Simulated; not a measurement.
# Cl2Au2F8, r2SCAN: a self-consistent calculation at fixed positions

Program: an electronic-structure code (development build), plane waves with its own PAW datasets. The cell is a known structure type with other elements put in, at an estimated volume. It was generated, and needn't be a real material.

## Input

Lengths are in Å, energies in eV and positions fractional. Keys for the starting density, mixing and convergence are left out.

```yaml
crystal:
  lattice:
    - [0.0, 5.650923, 0.0]
    - [5.650923, 0.0, 0.0]
    - [2.825461, 2.825461, -5.118755]
  atoms:
    - { symbol: Cl, position: [0.5, 0.0, 0.0] }
    - { symbol: Cl, position: [0.0, 0.5, 0.0] }
    - { symbol: Au, position: [0.75, 0.75, 0.5] }
    - { symbol: Au, position: [0.25, 0.25, 0.5] }
    - { symbol: F, position: [0.53397, 0.03397, 0.24222] }
    - { symbol: F, position: [0.03397, 0.22381, 0.24222] }
    - { symbol: F, position: [0.22381, 0.72381, 0.24222] }
    - { symbol: F, position: [0.72381, 0.53397, 0.24222] }
    - { symbol: F, position: [0.96603, 0.77619, 0.75778] }
    - { symbol: F, position: [0.46603, 0.96603, 0.75778] }
    - { symbol: F, position: [0.27619, 0.46603, 0.75778] }
    - { symbol: F, position: [0.77619, 0.27619, 0.75778] }
kpoints:
  mp_grid: { grid: [4, 4, 4], shift: [0.0, 0.0, 0.5] }
magnetization:
  spin_polarized: false
scf:
  occupations: { method: fermi_dirac }
  lower_state_search: "off"
hamiltonian:
  pseudopotentials: { kind: paw }
  xc: r2scan
basis:
  ecutwfc: 500
```

## Result

- Free energy: -34954.6374 eV per cell, -2912.8865 eV per atom (its zero depends on the PAW datasets)
- Energy extrapolated to zero smearing: -34954.6370 eV per cell
- Valence electrons: 108
- k-points at the start of the run: 11
- Spin: not polarised

Electrons near each atom are the smooth valence density's integral over a sphere (radii in Å: Cl 1.28, Au 1.40, F 0.96). The spheres may overlap, only waves up to 11 Å⁻¹ are summed, and the values aren't ionic charges.

| Atom | Electrons |
|---|---|
| Cl 1 | 6.99 |
| Cl 2 | 6.99 |
| Au 3 | 17.53 |
| Au 4 | 17.53 |
| F 5 | 6.72 |
| F 6 | 6.72 |
| F 7 | 6.72 |
| F 8 | 6.72 |
| F 9 | 6.72 |
| F 10 | 6.72 |
| F 11 | 6.72 |
| F 12 | 6.72 |

Long-wave Fourier components of the smooth valence density, as its integral over the cell times exp(-iG·r), in electrons:

| h k l | d, Å | Re | Im |
|---|---|---|---|
| 0 0 1 | 5.119 | -18.8 | 0.00 |
| 1 1 1 | 3.996 | 4.56 | 0.00 |
| 1 -1 0 | 3.996 | 4.56 | 0.00 |
| 1 1 0 | 3.150 | -32.0 | 0.00 |
| 1 1 2 | 3.150 | -32.0 | 0.00 |
| 1 -1 1 | 3.150 | -32.0 | 0.00 |
| 1 -1 -1 | 3.150 | -32.0 | 0.00 |
| 0 2 1 | 2.825 | 12.7 | 0.00 |
| 2 0 1 | 2.825 | 12.7 | 0.00 |
| 0 0 2 | 2.559 | -13.8 | 0.00 |
| 0 2 0 | 2.474 | -15.9 | 0.00 |
| 2 0 0 | 2.474 | -15.9 | 0.00 |
| 0 2 2 | 2.474 | -15.9 | 0.00 |
| 2 0 2 | 2.474 | -15.9 | 0.00 |

This state isn't known to be the ground state.
